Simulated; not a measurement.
# Se4TiZr, r2SCAN: a self-consistent calculation at fixed positions

Program: an electronic-structure code (development build), plane waves with its own PAW datasets. The cell is a slab in vacuum. It was generated, and needn't be a real material.

## Input

Lengths are in Å, energies in eV and positions fractional. Keys for the starting density, mixing and convergence are left out.

```yaml
crystal:
  lattice:
    - [5.893971, 0.0, 0.0]
    - [-0.028562, -3.721048, 0.0]
    - [0.0, 0.0, 23.07876823]
  atoms:
    - { symbol: Se, position: [0.328763, 0.981175, 0.40356033] }
    - { symbol: Se, position: [0.68929, 0.005364, 0.53444415] }
    - { symbol: Ti, position: [0.014843, 0.971481, 0.59736904] }
    - { symbol: Se, position: [0.825795, 0.491948, 0.40156251] }
    - { symbol: Se, position: [0.183924, 0.487598, 0.53745115] }
    - { symbol: Zr, position: [0.51942, 0.492635, 0.59843749] }
kpoints:
  mp_grid: { grid: [3, 5, 1], shift: [0.0, 0.0, 0.0] }
magnetization:
  spin_polarized: false
scf:
  occupations: { method: fermi_dirac }
hamiltonian:
  pseudopotentials: { kind: paw }
  xc: r2scan
basis:
  ecutwfc: 500
```

## Result

- Free energy: -28609.3553 eV per cell, -4768.2259 eV per atom (its zero depends on the PAW datasets)
- Energy extrapolated to zero smearing: -28609.1769 eV per cell
- Valence electrons: 88
- k-points at the start of the run: 8
- Spin: not polarised

Electrons near each atom are the smooth valence density's integral over a sphere (radii in Å: Se 1.40, Ti 1.40, Zr 1.40). The spheres may overlap, only waves up to 11 Å⁻¹ are summed, and the values aren't ionic charges.

| Atom | Electrons |
|---|---|
| Se 1 | 14.46 |
| Se 2 | 15.19 |
| Ti 3 | 10.77 |
| Se 4 | 14.46 |
| Se 5 | 15.19 |
| Zr 6 | 10.06 |

Long-wave Fourier components of the smooth valence density, as its integral over the cell times exp(-iG·r), in electrons:

| h k l | d, Å | Re | Im |
|---|---|---|---|
| 0 0 1 | 23.079 | -76.2 | 2.42 |
| 0 0 2 | 11.539 | 46.0 | -5.72 |
| 0 0 3 | 7.693 | -9.72 | 10.6 |
| 1 0 0 | 5.894 | 0.85 | 0.53 |
| 0 0 4 | 5.770 | -19.4 | -16.8 |
| 1 0 1 | 5.710 | -0.48 | 0.20 |
| 1 0 -1 | 5.710 | -1.00 | -1.02 |
| 1 0 2 | 5.249 | 0.03 | -1.03 |
| 1 0 -2 | 5.249 | 0.79 | 1.36 |
| 1 0 3 | 4.679 | 0.40 | 1.58 |
| 1 0 -3 | 4.679 | -0.17 | -1.66 |
| 0 0 5 | 4.616 | 32.9 | 23.4 |
| 1 0 4 | 4.123 | -0.72 | -1.43 |
| 1 0 -4 | 4.123 | -0.71 | 1.91 |

This state isn't known to be the ground state.
